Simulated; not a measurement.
# W4F11Na2Mo2, r2SCAN: a self-consistent calculation at fixed positions

Program: an electronic-structure code (development build), plane waves with its own PAW datasets. The cell is a crystal's, with a point defect. It was generated, and needn't be a real material.

## Input

Lengths are in Å, energies in eV and positions fractional. Keys for the starting density, mixing and convergence are left out.

```yaml
crystal:
  lattice:
    - [-3.903016, 8.094937, 4.003331]
    - [4.048489, 0.07771, 3.993383]
    - [4.120723, 4.153584, 0.005476]
  atoms:
    - { symbol: W, position: [0.121904, 0.38261, 0.251889], spin: 1.0 }
    - { symbol: W, position: [0.626754, 0.888495, 0.225708], spin: 1.0 }
    - { symbol: W, position: [0.373533, 0.146326, 0.749999], spin: 1.0 }
    - { symbol: W, position: [0.874065, 0.632576, 0.754407], spin: 1.0 }
    - { symbol: F, position: [0.389938, 0.606569, 0.235106] }
    - { symbol: F, position: [0.884786, 0.127028, 0.21759] }
    - { symbol: F, position: [0.613098, 0.379599, 0.23029] }
    - { symbol: F, position: [0.116603, 0.889529, 0.755009] }
    - { symbol: F, position: [0.61839, 0.39223, 0.771735] }
    - { symbol: F, position: [0.384043, 0.629746, 0.757176] }
    - { symbol: F, position: [0.884877, 0.122388, 0.772198] }
    - { symbol: F, position: [0.11736, 0.360997, 0.752642] }
    - { symbol: F, position: [0.62554, 0.848797, 0.759952] }
    - { symbol: F, position: [0.384399, 0.148772, 0.22792] }
    - { symbol: F, position: [0.886048, 0.653789, 0.230972] }
    - { symbol: Na, position: [0.250964, 0.741485, 0.513062] }
    - { symbol: Na, position: [0.746805, 0.269476, 0.499646] }
    - { symbol: Mo, position: [0.998963, 0.00847, 0.010466], spin: 2.0 }
    - { symbol: Mo, position: [0.498019, 0.506078, 0.004972], spin: 2.0 }
kpoints:
  mp_grid: { grid: [2, 4, 4], shift: [0.0, 0.0, 0.5] }
magnetization:
  spin_polarized: true
scf:
  occupations: { method: fermi_dirac }
hamiltonian:
  pseudopotentials: { kind: paw }
  xc: r2scan
basis:
  ecutwfc: 500
```

## Result

- Free energy: -63387.1563 eV per cell, -3336.1661 eV per atom (its zero depends on the PAW datasets)
- Energy extrapolated to zero smearing: -63386.9719 eV per cell
- Valence electrons: 179
- k-points at the start of the run: 16
- Spin: collinear
- Total spin moment of the cell: about 5.2 μB

Electrons near each atom are the smooth valence density's integral over a sphere (radii in Å: W 1.40, F 0.96, Na 1.40, Mo 1.40). The spheres may overlap, only waves up to 11 Å⁻¹ are summed, and the values aren't ionic charges. The spin moments are the program's own, from other spheres that don't overlap.

| Atom | Electrons | Spin moment, μB |
|---|---|---|
| W 1 | 11.98 | 3.31 |
| W 2 | 12.04 | 3.39 |
| W 3 | 12.01 | -3.30 |
| W 4 | 12.01 | -3.23 |
| F 5 | 6.87 | 0.05 |
| F 6 | 6.87 | 0.07 |
| F 7 | 6.82 | 0.05 |
| F 8 | 6.76 | 0.03 |
| F 9 | 6.81 | 0.03 |
| F 10 | 6.78 | 0.04 |
| F 11 | 6.79 | 0.04 |
| F 12 | 6.82 | 0.06 |
| F 13 | 6.81 | 0.05 |
| F 14 | 6.81 | 0.03 |
| F 15 | 6.82 | 0.05 |
| Na 16 | 8.75 | 0.00 |
| Na 17 | 8.69 | 0.00 |
| Mo 18 | 13.79 | 1.10 |
| Mo 19 | 14.28 | 1.05 |

Long-wave Fourier components of the smooth valence density, as its integral over the cell times exp(-iG·r), in electrons:

| h k l | d, Å | Re | Im |
|---|---|---|---|
| 1 0 0 | 9.228 | -4.83 | 4.96 |
| 1 0 1 | 4.951 | 3.55 | 7.82 |
| 0 1 1 | 4.927 | -3.28 | 2.88 |
| 0 1 0 | 4.812 | -6.93 | -5.13 |
| 1 1 1 | 4.724 | 12.4 | 5.53 |
| 0 0 1 | 4.715 | 14.4 | 6.21 |
| 2 0 0 | 4.614 | 13.1 | 6.22 |
| 1 -1 0 | 4.606 | 13.5 | 6.73 |
| 2 0 1 | 4.079 | 26.8 | -1.52 |
| 1 -1 -1 | 4.046 | 15.0 | 0.89 |
| 1 1 0 | 3.993 | 14.7 | 1.09 |
| 2 1 1 | 3.729 | 4.07 | 5.39 |
| 1 0 -1 | 3.710 | -5.69 | -1.46 |
| 2 -1 0 | 3.662 | 2.98 | 4.76 |

This state isn't known to be the ground state.
